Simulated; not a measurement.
# AlO5NGeH4, r2SCAN: a self-consistent calculation at fixed positions

Program: an electronic-structure code (development build), plane waves with its own PAW datasets. The system is an isolated atom, molecule or cluster in a periodic box.

## Input

Lengths are in Å, energies in eV and positions fractional. Keys for the starting density, mixing and convergence are left out.

```yaml
crystal:
  lattice:
    - [16.978577, 0.0, 0.0]
    - [0.0, 15.19284, 0.0]
    - [0.0, 0.0, 15.070449]
  atoms:
    - { symbol: Al, position: [0.372354774, 0.57249585, 0.557291255] }
    - { symbol: O, position: [0.482529261, 0.564496969, 0.526090881] }
    - { symbol: "N", position: [0.499204213, 0.478618283, 0.531488105] }
    - { symbol: O, position: [0.436870128, 0.432975427, 0.486526008] }
    - { symbol: Ge, position: [0.585059656, 0.457745451, 0.456932727] }
    - { symbol: O, position: [0.674827105, 0.518322489, 0.512963144] }
    - { symbol: O, position: [0.382871629, 0.413528639, 0.544529984] }
    - { symbol: O, position: [0.325172895, 0.462320934, 0.545598207] }
    - { symbol: H, position: [0.348152667, 0.636606924, 0.633655713] }
    - { symbol: H, position: [0.605450402, 0.363393076, 0.452174151] }
    - { symbol: H, position: [0.573911266, 0.497879277, 0.366344287] }
    - { symbol: H, position: [0.652932152, 0.57134604, 0.538216352] }
kpoints:
  mp_grid: { grid: [1, 1, 1], shift: [0.0, 0.0, 0.0] }
magnetization:
  spin_polarized: false
scf:
  occupations: { method: fixed }
  lower_state_search: "off"
hamiltonian:
  pseudopotentials: { kind: paw }
  xc: r2scan
basis:
  ecutwfc: 500
```

## Result

- Free energy: -8121.3995 eV per cell, -676.7833 eV per atom (its zero depends on the PAW datasets)
- Valence electrons: 56
- k-points at the start of the run: 1
- Spin: not polarised

Electrons near each atom are the smooth valence density's integral over a sphere (radii in Å: Al 1.40, O 0.95, N 1.02, Ge 1.40, H 0.66). The spheres may overlap, only waves up to 11 Å⁻¹ are summed, and the values aren't ionic charges.

| Atom | Electrons |
|---|---|
| Al 1 | 2.50 |
| O 2 | 5.93 |
| N 3 | 5.58 |
| O 4 | 6.09 |
| Ge 5 | 13.69 |
| O 6 | 5.79 |
| O 7 | 6.45 |
| O 8 | 6.17 |
| H 9 | 0.67 |
| H 10 | 0.73 |
| H 11 | 0.71 |
| H 12 | 1.06 |

Long-wave Fourier components of the smooth valence density, as its integral over the cell times exp(-iG·r), in electrons:

| h k l | d, Å | Re | Im |
|---|---|---|---|
| 1 0 0 | 16.979 | -42.7 | -0.77 |
| 0 1 0 | 15.193 | -51.4 | -6.67 |
| 0 0 1 | 15.070 | -52.8 | 2.56 |
| 1 1 0 | 11.322 | 37.7 | 5.17 |
| 1 -1 0 | 11.322 | 40.5 | -5.55 |
| 1 0 1 | 11.271 | 45.8 | -0.50 |
| 1 0 -1 | 11.271 | 34.9 | 1.25 |
| 0 1 1 | 10.699 | 47.2 | 4.61 |
| 0 1 -1 | 10.699 | 50.0 | 8.61 |
| 1 1 1 | 9.052 | -38.9 | -5.04 |
| 1 1 -1 | 9.052 | -31.9 | -4.63 |
| 1 -1 1 | 9.052 | -44.6 | 7.01 |
| 1 -1 -1 | 9.052 | -32.6 | 4.38 |
| 2 0 0 | 8.489 | 14.5 | 0.22 |

This state isn't known to be the ground state.
